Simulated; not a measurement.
# CB2TbNi, PBEsol with spin-orbit coupling: a self-consistent calculation at fixed positions

Program: an electronic-structure code (development build), plane waves with its own PAW datasets. The cell is a crystal's, with a point defect. It was generated, and needn't be a real material.

## Input

Lengths are in Å, energies in eV and positions fractional. Keys for the starting density, mixing and convergence are left out.

```yaml
crystal:
  lattice:
    - [0.07205, 3.464088, 0.019295]
    - [3.589227, 0.07205, 0.049556]
    - [1.757662, 1.739655, -5.139677]
  atoms:
    - { symbol: C, position: [0.001562, 0.999435, 6.1e-05] }
    - { symbol: B, position: [0.146825, 0.149775, 0.71841] }
    - { symbol: B, position: [0.849731, 0.853471, 0.28525] }
    - { symbol: Tb, position: [0.500478, 0.498348, 0.998275], spin: 6, spin_axis: [-0.22137, 0.93698, 0.27032] }
    - { symbol: Ni, position: [0.243692, 0.750762, 0.503838], spin: 2, spin_axis: [-0.22137, 0.93698, 0.27032] }
kpoints:
  mp_grid: { grid: [6, 5, 4], shift: [0.5, 0.5, 0.5] }
magnetization:
  noncollinear: true
  spin_orbit: true
scf:
  occupations: { method: fermi_dirac }
hamiltonian:
  pseudopotentials: { kind: paw_fr }
  xc: pbesol
basis:
  ecutwfc: 420
```

## Result

- Free energy: -16205.8139 eV per cell, -3241.1628 eV per atom (its zero depends on the PAW datasets)
- Energy extrapolated to zero smearing: -16205.6947 eV per cell
- Valence electrons: 47
- k-points at the start of the run: 120
- Spin: spinor wavefunctions
- Total spin moment of the cell: about (-0.4, -0.2, 5.8) μB

Electrons near each atom are the smooth valence density's integral over a sphere (radii in Å: C 1.06, B 1.15, Tb 1.40, Ni 1.38). The spheres may overlap, only waves up to 11 Å⁻¹ are summed, and the values aren't ionic charges. The spin moments are the program's own, under a smooth weight round each atom that overlaps its neighbours', so an atom can show some of a neighbour's spin and they needn't add up to the total.

| Atom | Electrons | Spin moment (x, y, z), μB |
|---|---|---|
| C 1 | 4.32 | 0.00, 0.00, 0.04 |
| B 2 | 3.15 | 0.00, 0.00, -0.01 |
| B 3 | 3.13 | 0.00, 0.00, -0.01 |
| Tb 4 | 16.88 | -0.38, -0.21, 5.61 |
| Ni 5 | 17.89 | 0.00, 0.00, -0.02 |

Long-wave Fourier components of the smooth valence density, as its integral over the cell times exp(-iG·r), in electrons:

| h k l | d, Å | Re | Im |
|---|---|---|---|
| 0 0 1 | 5.172 | 1.67 | 0.57 |
| 0 1 0 | 3.417 | -7.91 | 14.2 |
| 0 1 1 | 3.360 | -8.12 | -14.6 |
| 1 0 0 | 3.293 | -7.29 | -14.1 |
| 1 0 1 | 3.273 | -7.84 | 14.0 |
| 0 0 2 | 2.586 | 23.0 | -0.32 |
| 1 1 1 | 2.543 | 1.52 | 0.01 |
| 0 1 -1 | 2.521 | -9.42 | -12.2 |
| 1 0 -1 | 2.456 | -10.1 | 12.1 |
| 0 1 2 | 2.452 | -8.64 | 11.8 |
| 1 -1 0 | 2.442 | 1.08 | -0.64 |
| 1 0 2 | 2.431 | -9.30 | -12.1 |
| 1 1 0 | 2.307 | 21.9 | 0.45 |
| 1 1 2 | 2.258 | 21.7 | 0.09 |

This state isn't known to be the ground state. An open f shell has many self-consistent states, and a run often ends in a higher one.
